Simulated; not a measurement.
# B2O6Ti2, a composed functional: a self-consistent calculation at fixed positions

Program: an electronic-structure code (development build), plane waves with its own PAW datasets. The cell is a known structure type with other elements put in, at an estimated volume. It was generated, and needn't be a real material.

## Input

Lengths are in Å, energies in eV and positions fractional. Keys for the starting density, mixing and convergence are left out.

```yaml
crystal:
  lattice:
    - [2.313531, 4.007149, 0.0]
    - [-2.313531, 4.007149, 0.0]
    - [0.0, -2.671433, 4.82976]
  atoms:
    - { symbol: B, position: [0.25, 0.25, 0.75] }
    - { symbol: B, position: [0.75, 0.75, 0.25] }
    - { symbol: O, position: [0.95, 0.25, 0.75] }
    - { symbol: O, position: [0.55, 0.95, 0.75] }
    - { symbol: O, position: [0.25, 0.55, 0.75] }
    - { symbol: O, position: [0.05, 0.75, 0.25] }
    - { symbol: O, position: [0.45, 0.05, 0.25] }
    - { symbol: O, position: [0.75, 0.45, 0.25] }
    - { symbol: Ti, position: [0.0, 0.0, 0.0] }
    - { symbol: Ti, position: [0.5, 0.5, 0.5] }
kpoints:
  mp_grid: { grid: [5, 5, 4], shift: [0.5, 0.5, 0.5] }
magnetization:
  spin_polarized: false
scf:
  occupations: { method: fermi_dirac }
  lower_state_search: "off"
hamiltonian:
  pseudopotentials: { kind: paw }
  xc: { exchange: rpbe, correlation: pbe }
basis:
  ecutwfc: 420
```

## Result

- Free energy: -8747.2289 eV per cell, -874.7229 eV per atom (its zero depends on the PAW datasets)
- Energy extrapolated to zero smearing: -8747.0743 eV per cell
- Valence electrons: 66
- k-points at the start of the run: 30
- Spin: not polarised

Electrons near each atom are the smooth valence density's integral over a sphere (radii in Å: B 1.15, O 0.95, Ti 1.40). The spheres may overlap, only waves up to 11 Å⁻¹ are summed, and the values aren't ionic charges.

| Atom | Electrons |
|---|---|
| B 1 | 5.19 |
| B 2 | 5.19 |
| O 3 | 5.94 |
| O 4 | 5.94 |
| O 5 | 5.94 |
| O 6 | 5.94 |
| O 7 | 5.94 |
| O 8 | 5.94 |
| Ti 9 | 11.56 |
| Ti 10 | 11.56 |

Long-wave Fourier components of the smooth valence density, as its integral over the cell times exp(-iG·r), in electrons:

| h k l | d, Å | Re | Im |
|---|---|---|---|
| 0 1 -1 | 3.506 | 9.48 | 0.00 |
| 1 0 -1 | 3.506 | 9.48 | 0.00 |
| 1 1 0 | 3.506 | 9.48 | 0.00 |
| 0 1 1 | 2.687 | 18.4 | 0.00 |
| 1 0 1 | 2.687 | 18.4 | 0.00 |
| 1 1 -2 | 2.687 | 18.4 | 0.00 |
| 0 0 2 | 2.415 | -12.5 | 0.00 |
| 1 -1 0 | 2.313 | 2.40 | 0.00 |
| 1 2 -1 | 2.313 | 2.40 | 0.00 |
| 2 1 -1 | 2.313 | 2.40 | 0.00 |
| 1 -1 1 | 2.087 | -16.2 | 0.00 |
| 1 -1 -1 | 2.087 | 16.2 | 0.00 |
| 1 2 0 | 2.087 | -16.2 | 0.00 |
| 1 2 -2 | 2.087 | 16.2 | 0.00 |

This state isn't known to be the ground state.
